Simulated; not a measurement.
# Sr2Pd6O8, r2SCAN: a self-consistent calculation at fixed positions

Program: an electronic-structure code (development build), plane waves with its own PAW datasets. The cell is a slab in vacuum. It was generated, and needn't be a real material.

## Input

Lengths are in Å, energies in eV and positions fractional. Keys for the starting density, mixing and convergence are left out.

```yaml
crystal:
  lattice:
    - [8.34849, 0.0, 0.0]
    - [0.245053, -5.771224, 0.0]
    - [0.0, 0.0, 20.0554946]
  atoms:
    - { symbol: Sr, position: [0.535909, 0.002982, 0.57354681] }
    - { symbol: Sr, position: [0.004419, 0.508945, 0.57089039] }
    - { symbol: Pd, position: [0.817462, 0.27893, 0.47307905] }
    - { symbol: Pd, position: [0.436149, 0.481484, 0.53260584] }
    - { symbol: Pd, position: [0.807499, 0.71384, 0.48045349] }
    - { symbol: Pd, position: [0.179343, 0.47228, 0.42851728] }
    - { symbol: Pd, position: [0.422853, 0.026424, 0.423824] }
    - { symbol: Pd, position: [0.179982, 0.018361, 0.53378556] }
    - { symbol: O, position: [0.073671, 0.287459, 0.48514676] }
    - { symbol: O, position: [0.557874, 0.259095, 0.47686238] }
    - { symbol: O, position: [0.283937, 0.7674, 0.57520418] }
    - { symbol: O, position: [0.803953, 0.746753, 0.57510353] }
    - { symbol: O, position: [0.539305, 0.732775, 0.47141095] }
    - { symbol: O, position: [0.047945, 0.767427, 0.46685133] }
    - { symbol: O, position: [0.789123, 0.271146, 0.56525912] }
    - { symbol: O, position: [0.266759, 0.270469, 0.576176] }
kpoints:
  mp_grid: { grid: [2, 3, 1], shift: [0.0, 0.0, 0.0] }
magnetization:
  spin_polarized: false
scf:
  occupations: { method: fermi_dirac }
  lower_state_search: "off"
hamiltonian:
  pseudopotentials: { kind: paw }
  xc: r2scan
efield:
  axis: 3
  dipole_correction: true
basis:
  ecutwfc: 500
```

## Result

- Free energy: -53559.2001 eV per cell, -3347.4500 eV per atom (its zero depends on the PAW datasets)
- Energy extrapolated to zero smearing: -53559.0251 eV per cell
- Valence electrons: 176
- k-points at the start of the run: 4
- Spin: not polarised

Electrons near each atom are the smooth valence density's integral over a sphere (radii in Å: Sr 1.40, Pd 1.40, O 0.95). The spheres may overlap, only waves up to 11 Å⁻¹ are summed, and the values aren't ionic charges.

| Atom | Electrons |
|---|---|
| Sr 1 | 8.09 |
| Sr 2 | 8.47 |
| Pd 3 | 17.43 |
| Pd 4 | 17.36 |
| Pd 5 | 17.43 |
| Pd 6 | 17.41 |
| Pd 7 | 17.07 |
| Pd 8 | 17.83 |
| O 9 | 5.79 |
| O 10 | 5.63 |
| O 11 | 5.65 |
| O 12 | 5.64 |
| O 13 | 5.54 |
| O 14 | 5.55 |
| O 15 | 5.61 |
| O 16 | 5.67 |

Long-wave Fourier components of the smooth valence density, as its integral over the cell times exp(-iG·r), in electrons:

| h k l | d, Å | Re | Im |
|---|---|---|---|
| 0 0 1 | 20.055 | -164 | 1.69 |
| 0 0 2 | 10.028 | 133 | -2.46 |
| 1 0 0 | 8.341 | -1.68 | -13.2 |
| 1 0 1 | 7.702 | -0.61 | 11.6 |
| 1 0 -1 | 7.702 | 2.20 | 9.57 |
| 0 0 3 | 6.685 | -89.8 | 1.71 |
| 1 0 2 | 6.413 | 2.65 | -4.50 |
| 1 0 -2 | 6.413 | 0.40 | -2.27 |
| 0 1 0 | 5.771 | -9.01 | -8.61 |
| 0 1 1 | 5.546 | 7.05 | 8.45 |
| 0 1 -1 | 5.546 | 11.0 | 7.70 |
| 1 0 3 | 5.216 | -2.56 | -6.21 |
| 1 0 -3 | 5.216 | -6.34 | -5.94 |
| 0 0 4 | 5.014 | 45.2 | 0.62 |

This state isn't known to be the ground state.
